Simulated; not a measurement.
# O6Pb2TeMg, PBE: a self-consistent calculation at fixed positions

Program: an electronic-structure code (development build), plane waves with its own PAW datasets. The cell is disordered. It was generated, and needn't be a real material.

## Input

Lengths are in Å, energies in eV and positions fractional. Keys for the starting density, mixing and convergence are left out.

```yaml
crystal:
  lattice:
    - [5.636914, -1.159753, 0.344645]
    - [-0.057818, 5.381986, -0.83394]
    - [-1.78731, 0.19684, 4.528767]
  atoms:
    - { symbol: O, position: [0.860819, 0.129025, 0.948411] }
    - { symbol: O, position: [0.023424, 0.043963, 0.312176] }
    - { symbol: O, position: [0.761944, 0.709027, 0.354387] }
    - { symbol: O, position: [0.935672, 0.834562, 0.763796] }
    - { symbol: O, position: [0.591401, 0.645785, 0.612255] }
    - { symbol: O, position: [0.780038, 0.561503, 0.955323] }
    - { symbol: Pb, position: [0.7448, 0.283088, 0.484461] }
    - { symbol: Pb, position: [0.164846, 0.653563, 0.374793] }
    - { symbol: Te, position: [0.485378, 0.857397, 0.98626] }
    - { symbol: Mg, position: [0.294706, 0.30543, 0.978943] }
kpoints:
  mp_grid: { grid: [4, 4, 4], shift: [0.5, 0.0, 0.0] }
magnetization:
  spin_polarized: false
scf:
  occupations: { method: fermi_dirac }
  lower_state_search: "off"
hamiltonian:
  pseudopotentials: { kind: paw }
  xc: pbe
basis:
  ecutwfc: 420
```

## Result

- Free energy: -36099.4362 eV per cell, -3609.9436 eV per atom (its zero depends on the PAW datasets)
- Energy extrapolated to zero smearing: -36099.3145 eV per cell
- Valence electrons: 90
- k-points at the start of the run: 32
- Spin: not polarised

Electrons near each atom are the smooth valence density's integral over a sphere (radii in Å: O 0.95, Pb 1.40, Te 1.40, Mg 1.40). The spheres may overlap, only waves up to 11 Å⁻¹ are summed, and the values aren't ionic charges.

| Atom | Electrons |
|---|---|
| O 1 | 5.41 |
| O 2 | 5.40 |
| O 3 | 5.45 |
| O 4 | 5.32 |
| O 5 | 5.49 |
| O 6 | 5.42 |
| Pb 7 | 12.00 |
| Pb 8 | 12.05 |
| Te 9 | 14.05 |
| Mg 10 | 8.77 |

Long-wave Fourier components of the smooth valence density, as its integral over the cell times exp(-iG·r), in electrons:

| h k l | d, Å | Re | Im |
|---|---|---|---|
| 1 0 0 | 5.286 | 0.74 | 11.3 |
| 0 1 0 | 5.229 | -1.27 | 11.2 |
| 0 0 1 | 4.556 | 4.18 | -3.48 |
| 1 -1 0 | 4.331 | -0.52 | 5.16 |
| 1 0 -1 | 4.244 | -4.57 | -2.02 |
| 0 1 -1 | 3.788 | 9.01 | -2.59 |
| 1 -1 -1 | 3.369 | 6.47 | 2.70 |
| 1 1 0 | 3.307 | 2.96 | -4.55 |
| 1 1 -1 | 3.226 | -20.8 | -3.11 |
| 0 1 1 | 3.165 | 9.27 | -1.25 |
| 1 0 1 | 2.982 | -14.3 | -12.3 |
| 1 -1 1 | 2.950 | 6.43 | 12.7 |
| 2 0 -1 | 2.727 | 14.9 | 13.1 |
| 2 -1 0 | 2.657 | 10.1 | -6.67 |

This state isn't known to be the ground state.
